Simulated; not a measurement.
# Pb2F2Br2, r2SCAN: a self-consistent calculation at fixed positions

Program: an electronic-structure code (development build), plane waves with its own PAW datasets. The cell is a known structure type with other elements put in, at an estimated volume, with no exact symmetry. It was generated, and needn't be a real material.

## Input

Lengths are in Å, energies in eV and positions fractional. Keys for the starting density, mixing and convergence are left out.

```yaml
crystal:
  lattice:
    - [4.2086634, -0.00625487, -0.09946908]
    - [-0.00625487, 4.23794532, -0.02049355]
    - [-0.18061376, -0.03721281, 7.41367093]
  atoms:
    - { symbol: Pb, position: [0.008869, 0.544154, 0.183594] }
    - { symbol: Pb, position: [0.533902, 0.988125, 0.804068] }
    - { symbol: F, position: [0.992547, 0.997092, 0.005921] }
    - { symbol: F, position: [0.513841, 0.482324, 0.025553] }
    - { symbol: Br, position: [0.043471, 0.532475, 0.641608] }
    - { symbol: Br, position: [0.522484, 0.049729, 0.348238] }
kpoints:
  mp_grid: { grid: [4, 4, 3], shift: [0.0, 0.0, 0.5] }
magnetization:
  spin_polarized: false
scf:
  occupations: { method: fermi_dirac }
  lower_state_search: "off"
hamiltonian:
  pseudopotentials: { kind: paw }
  xc: r2scan
basis:
  ecutwfc: 500
```

## Result

- Free energy: -31051.9677 eV per cell, -5175.3279 eV per atom (its zero depends on the PAW datasets)
- Energy extrapolated to zero smearing: -31051.9677 eV per cell
- Valence electrons: 56
- k-points at the start of the run: 26
- Spin: not polarised

Electrons near each atom are the smooth valence density's integral over a sphere (radii in Å: Pb 1.40, F 0.96, Br 1.40). The spheres may overlap, only waves up to 11 Å⁻¹ are summed, and the values aren't ionic charges.

| Atom | Electrons |
|---|---|
| Pb 1 | 11.78 |
| Pb 2 | 11.72 |
| F 3 | 6.72 |
| F 4 | 6.72 |
| Br 5 | 6.10 |
| Br 6 | 6.11 |

Long-wave Fourier components of the smooth valence density, as its integral over the cell times exp(-iG·r), in electrons:

| h k l | d, Å | Re | Im |
|---|---|---|---|
| 0 0 1 | 7.407 | 15.0 | -1.29 |
| 0 1 0 | 4.238 | 0.26 | 2.31 |
| 1 0 0 | 4.205 | 0.08 | 1.73 |
| 1 0 -1 | 3.735 | 1.50 | 11.0 |
| 0 0 2 | 3.704 | -3.38 | -3.46 |
| 0 1 -1 | 3.694 | -0.03 | -9.96 |
| 0 1 1 | 3.663 | -0.30 | 11.6 |
| 1 0 1 | 3.584 | -0.17 | -7.72 |
| 1 -1 0 | 2.990 | -9.14 | -0.74 |
| 1 1 0 | 2.980 | -8.41 | 6.49 |
| 1 0 -2 | 2.848 | 3.28 | 13.0 |
| 1 1 -1 | 2.805 | 7.12 | 1.77 |
| 0 1 -2 | 2.803 | -2.99 | -17.2 |
| 1 -1 -1 | 2.799 | 12.3 | 0.33 |

This state isn't known to be the ground state.
